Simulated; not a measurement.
# NLu, PBE: a self-consistent calculation at fixed positions

Program: an electronic-structure code (development build), plane waves with its own PAW datasets. The cell is a known structure type with other elements put in, at an estimated volume. It was generated, and needn't be a real material.

## Input

Lengths are in Å, energies in eV and positions fractional. Keys for the starting density, mixing and convergence are left out.

```yaml
crystal:
  lattice:
    - [0.0, 2.429931, 2.429931]
    - [2.429931, 0.0, 2.429931]
    - [2.429931, 2.429931, 0.0]
  atoms:
    - { symbol: "N", position: [0.5, 0.5, 0.5] }
    - { symbol: Lu, position: [0.0, 0.0, 0.0] }
kpoints:
  mp_grid: { grid: [6, 6, 6], shift: [0.0, 0.0, 0.0] }
magnetization:
  spin_polarized: false
scf:
  occupations: { method: fermi_dirac }
  lower_state_search: "off"
hamiltonian:
  pseudopotentials: { kind: paw }
  xc: pbe
basis:
  ecutwfc: 420
```

## Result

- Free energy: -15119.8919 eV per cell, -7559.9460 eV per atom (its zero depends on the PAW datasets)
- Energy extrapolated to zero smearing: -15119.8898 eV per cell
- Valence electrons: 30
- k-points at the start of the run: 16
- Spin: not polarised

Electrons near each atom are the smooth valence density's integral over a sphere (radii in Å: N 1.02, Lu 1.40). The spheres may overlap, only waves up to 11 Å⁻¹ are summed, and the values aren't ionic charges.

| Atom | Electrons |
|---|---|
| N 1 | 4.82 |
| Lu 2 | 23.00 |

Long-wave Fourier components of the smooth valence density, as its integral over the cell times exp(-iG·r), in electrons:

| h k l | d, Å | Re | Im |
|---|---|---|---|
| 1 1 1 | 2.806 | 13.2 | 0.00 |
| 0 0 1 | 2.806 | 13.2 | 0.00 |
| 0 1 0 | 2.806 | 13.2 | 0.00 |
| 1 0 0 | 2.806 | 13.2 | 0.00 |
| 0 1 1 | 2.430 | 17.8 | 0.00 |
| 1 0 1 | 2.430 | 17.8 | 0.00 |
| 1 1 0 | 2.430 | 17.8 | 0.00 |
| 1 2 1 | 1.718 | 11.9 | 0.00 |
| 2 1 1 | 1.718 | 11.9 | 0.00 |
| 0 1 -1 | 1.718 | 11.9 | 0.00 |
| 1 0 -1 | 1.718 | 11.9 | 0.00 |
| 1 1 2 | 1.718 | 11.9 | 0.00 |
| 1 -1 0 | 1.718 | 11.9 | 0.00 |
| 0 1 2 | 1.465 | 7.34 | 0.00 |

This state isn't known to be the ground state.
